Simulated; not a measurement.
# Rh3S, PBE with spin-orbit coupling: a self-consistent calculation at fixed positions

Program: an electronic-structure code (development build), plane waves with its own PAW datasets. The cell is a known structure type with other elements put in, at an estimated volume. It was generated, and needn't be a real material.

## Input

Lengths are in Å, energies in eV and positions fractional. Keys for the starting density, mixing and convergence are left out.

```yaml
crystal:
  lattice:
    - [3.86047185, 0.0, 0.0]
    - [0.0, 3.86047185, 0.0]
    - [0.0, 0.0, 3.86047185]
  atoms:
    - { symbol: Rh, position: [0.0, 0.5, 0.5], spin: 1, spin_axis: [0.0, 0.0, 1.0] }
    - { symbol: Rh, position: [0.5, 0.0, 0.5], spin: 1, spin_axis: [0.0, 0.0, 1.0] }
    - { symbol: Rh, position: [0.5, 0.5, 0.0], spin: 1, spin_axis: [0.0, 0.0, 1.0] }
    - { symbol: S, position: [0.0, 0.0, 0.0] }
kpoints:
  mp_grid: { grid: [5, 5, 5], shift: [0.0, 0.0, 0.0] }
magnetization:
  noncollinear: true
  spin_orbit: true
scf:
  occupations: { method: fermi_dirac }
hamiltonian:
  pseudopotentials: { kind: paw_fr }
  xc: pbe
basis:
  ecutwfc: 420
```

## Result

- Free energy: -20114.9811 eV per cell, -5028.7453 eV per atom (its zero depends on the PAW datasets)
- Energy extrapolated to zero smearing: -20114.8966 eV per cell
- Valence electrons: 57
- k-points at the start of the run: 18
- Spin: spinor wavefunctions, with every site's spin moment under 0.01 μB

Electrons near each atom are the smooth valence density's integral over a sphere (radii in Å: Rh 1.40, S 1.32). The spheres may overlap, only waves up to 11 Å⁻¹ are summed, and the values aren't ionic charges.

| Atom | Electrons |
|---|---|
| Rh 1 | 16.27 |
| Rh 2 | 16.27 |
| Rh 3 | 16.27 |
| S 4 | 5.25 |

Long-wave Fourier components of the smooth valence density, as its integral over the cell times exp(-iG·r), in electrons:

| h k l | d, Å | Re | Im |
|---|---|---|---|
| 0 0 1 | 3.861 | -9.19 | 0.00 |
| 0 1 0 | 3.861 | -9.19 | 0.00 |
| 1 0 0 | 3.861 | -9.19 | 0.00 |
| 0 1 1 | 2.730 | -7.70 | 0.00 |
| 0 1 -1 | 2.730 | -7.70 | 0.00 |
| 1 0 1 | 2.730 | -7.70 | 0.00 |
| 1 0 -1 | 2.730 | -7.70 | 0.00 |
| 1 1 0 | 2.730 | -7.70 | 0.00 |
| 1 -1 0 | 2.730 | -7.70 | 0.00 |
| 1 1 1 | 2.229 | 24.6 | 0.00 |
| 1 1 -1 | 2.229 | 24.6 | 0.00 |
| 1 -1 1 | 2.229 | 24.6 | 0.00 |
| 1 -1 -1 | 2.229 | 24.6 | 0.00 |
| 0 0 2 | 1.930 | 19.6 | 0.00 |

This state isn't known to be the ground state.
